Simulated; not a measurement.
# Pb2Sr7, r2SCAN: a self-consistent calculation at fixed positions

Program: an electronic-structure code (development build), plane waves with its own PAW datasets. The cell is a known structure type with other elements put in, at an estimated volume. It was generated, and needn't be a real material.

## Input

Lengths are in Å, energies in eV and positions fractional. Keys for the starting density, mixing and convergence are left out.

```yaml
crystal:
  lattice:
    - [5.981954, 0.0, 0.0]
    - [-2.990977, 5.180529, 0.0]
    - [0.0, 0.0, 10.814356]
  atoms:
    - { symbol: Pb, position: [0.3333, 0.6667, 0.25] }
    - { symbol: Pb, position: [0.6667, 0.3333, 0.75] }
    - { symbol: Sr, position: [0.3333, 0.6667, 0.917] }
    - { symbol: Sr, position: [0.6667, 0.3333, 0.083] }
    - { symbol: Sr, position: [0.3333, 0.6667, 0.583] }
    - { symbol: Sr, position: [0.6667, 0.3333, 0.417] }
    - { symbol: Sr, position: [0.0, 0.0, 0.333] }
    - { symbol: Sr, position: [0.0, 0.0, 0.667] }
    - { symbol: Sr, position: [0.0, 0.0, 0.0] }
kpoints:
  mp_grid: { grid: [4, 4, 2], shift: [0.0, 0.0, 0.5] }
magnetization:
  spin_polarized: false
scf:
  occupations: { method: fermi_dirac }
  lower_state_search: "off"
hamiltonian:
  pseudopotentials: { kind: paw }
  xc: r2scan
basis:
  ecutwfc: 500
```

## Result

- Free energy: -48728.3041 eV per cell, -5414.2560 eV per atom (its zero depends on the PAW datasets)
- Energy extrapolated to zero smearing: -48728.1605 eV per cell
- Valence electrons: 98
- k-points at the start of the run: 10
- Spin: not polarised

Electrons near each atom are the smooth valence density's integral over a sphere (radii in Å: Pb 1.40, Sr 1.40). The spheres may overlap, only waves up to 11 Å⁻¹ are summed, and the values aren't ionic charges.

| Atom | Electrons |
|---|---|
| Pb 1 | 12.04 |
| Pb 2 | 12.04 |
| Sr 3 | 8.05 |
| Sr 4 | 8.05 |
| Sr 5 | 8.04 |
| Sr 6 | 8.04 |
| Sr 7 | 8.06 |
| Sr 8 | 8.06 |
| Sr 9 | 8.09 |

Long-wave Fourier components of the smooth valence density, as its integral over the cell times exp(-iG·r), in electrons:

| h k l | d, Å | Re | Im |
|---|---|---|---|
| 0 0 2 | 5.407 | -7.72 | 0.00 |
| 0 1 0 | 5.181 | -3.90 | 0.00 |
| 1 0 0 | 5.181 | -3.90 | 0.00 |
| 1 -1 0 | 5.181 | -3.93 | 0.00 |
| 1 0 1 | 4.672 | -6.90 | 0.00 |
| 1 0 -1 | 4.672 | 6.76 | 0.00 |
| 0 1 1 | 4.672 | 6.76 | 0.00 |
| 0 1 -1 | 4.672 | -6.90 | 0.00 |
| 1 -1 1 | 4.672 | 6.76 | 0.00 |
| 1 -1 -1 | 4.672 | -6.90 | 0.00 |
| 0 1 2 | 3.741 | 3.41 | 0.00 |
| 0 1 -2 | 3.741 | 3.45 | 0.00 |
| 1 0 2 | 3.741 | 3.45 | 0.00 |
| 1 0 -2 | 3.741 | 3.41 | 0.00 |

This state isn't known to be the ground state.
